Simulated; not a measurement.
# O8Ge4, r2SCAN: a self-consistent calculation at fixed positions

Program: an electronic-structure code (development build), plane waves with its own PAW datasets. The cell is a slab in vacuum. It was generated, and needn't be a real material.

## Input

Lengths are in Å, energies in eV and positions fractional. Keys for the starting density, mixing and convergence are left out.

```yaml
crystal:
  lattice:
    - [5.040997, 0.0, 0.0]
    - [0.006381, -6.652122, 0.0]
    - [0.0, 0.0, 21.27974916]
  atoms:
    - { symbol: O, position: [0.585298, 0.0202, 0.40083815] }
    - { symbol: O, position: [0.045827, 0.153754, 0.51434614] }
    - { symbol: O, position: [0.021718, 0.028688, 0.3994408] }
    - { symbol: O, position: [0.535373, 0.157486, 0.50426645] }
    - { symbol: O, position: [0.788444, 0.348935, 0.4129355] }
    - { symbol: O, position: [0.275295, 0.516093, 0.52044871] }
    - { symbol: O, position: [0.754691, 0.763365, 0.4867933] }
    - { symbol: O, position: [0.264209, 0.930861, 0.6005592] }
    - { symbol: Ge, position: [0.298618, 0.841496, 0.4772744] }
    - { symbol: Ge, position: [0.788936, 0.971262, 0.59716337] }
    - { symbol: Ge, position: [0.310759, 0.373507, 0.41317754] }
    - { symbol: Ge, position: [0.811395, 0.485026, 0.53293492] }
kpoints:
  mp_grid: { grid: [4, 3, 1], shift: [0.5, 0.5, 0.0] }
magnetization:
  spin_polarized: false
scf:
  occupations: { method: cold, width: 0.1792 }
  lower_state_search: "off"
hamiltonian:
  pseudopotentials: { kind: paw }
  xc: r2scan
efield:
  axis: 3
  dipole_correction: true
  amplitude: -0.198
basis:
  ecutwfc: 500
```

## Result

- Free energy: -21727.5579 eV per cell, -1810.6298 eV per atom (its zero depends on the PAW datasets)
- Energy extrapolated to zero smearing: -21727.5499 eV per cell
- Valence electrons: 104
- k-points at the start of the run: 6
- Spin: not polarised

Electrons near each atom are the smooth valence density's integral over a sphere (radii in Å: O 0.95, Ge 1.40). The spheres may overlap, only waves up to 11 Å⁻¹ are summed, and the values aren't ionic charges.

| Atom | Electrons |
|---|---|
| O 1 | 5.16 |
| O 2 | 5.25 |
| O 3 | 5.16 |
| O 4 | 5.26 |
| O 5 | 5.26 |
| O 6 | 5.39 |
| O 7 | 5.42 |
| O 8 | 5.32 |
| Ge 9 | 12.14 |
| Ge 10 | 12.12 |
| Ge 11 | 12.08 |
| Ge 12 | 12.31 |

Long-wave Fourier components of the smooth valence density, as its integral over the cell times exp(-iG·r), in electrons:

| h k l | d, Å | Re | Im |
|---|---|---|---|
| 0 0 1 | 21.280 | -93.8 | -3.99 |
| 0 0 2 | 10.640 | 67.1 | 6.48 |
| 0 0 3 | 7.093 | -34.1 | -6.47 |
| 0 1 0 | 6.652 | 12.2 | -4.41 |
| 0 1 1 | 6.349 | -16.7 | 8.85 |
| 0 1 -1 | 6.349 | -0.69 | -2.72 |
| 0 1 2 | 5.641 | 12.4 | -8.01 |
| 0 1 -2 | 5.641 | -12.3 | 9.00 |
| 0 0 4 | 5.320 | 6.25 | 3.83 |
| 1 0 0 | 5.041 | 0.14 | 1.72 |
| 1 0 1 | 4.905 | -7.14 | 2.86 |
| 1 0 -1 | 4.905 | 7.30 | -5.02 |
| 0 1 3 | 4.852 | -1.48 | 1.39 |
| 0 1 -3 | 4.852 | 20.4 | -11.5 |

This state isn't known to be the ground state.
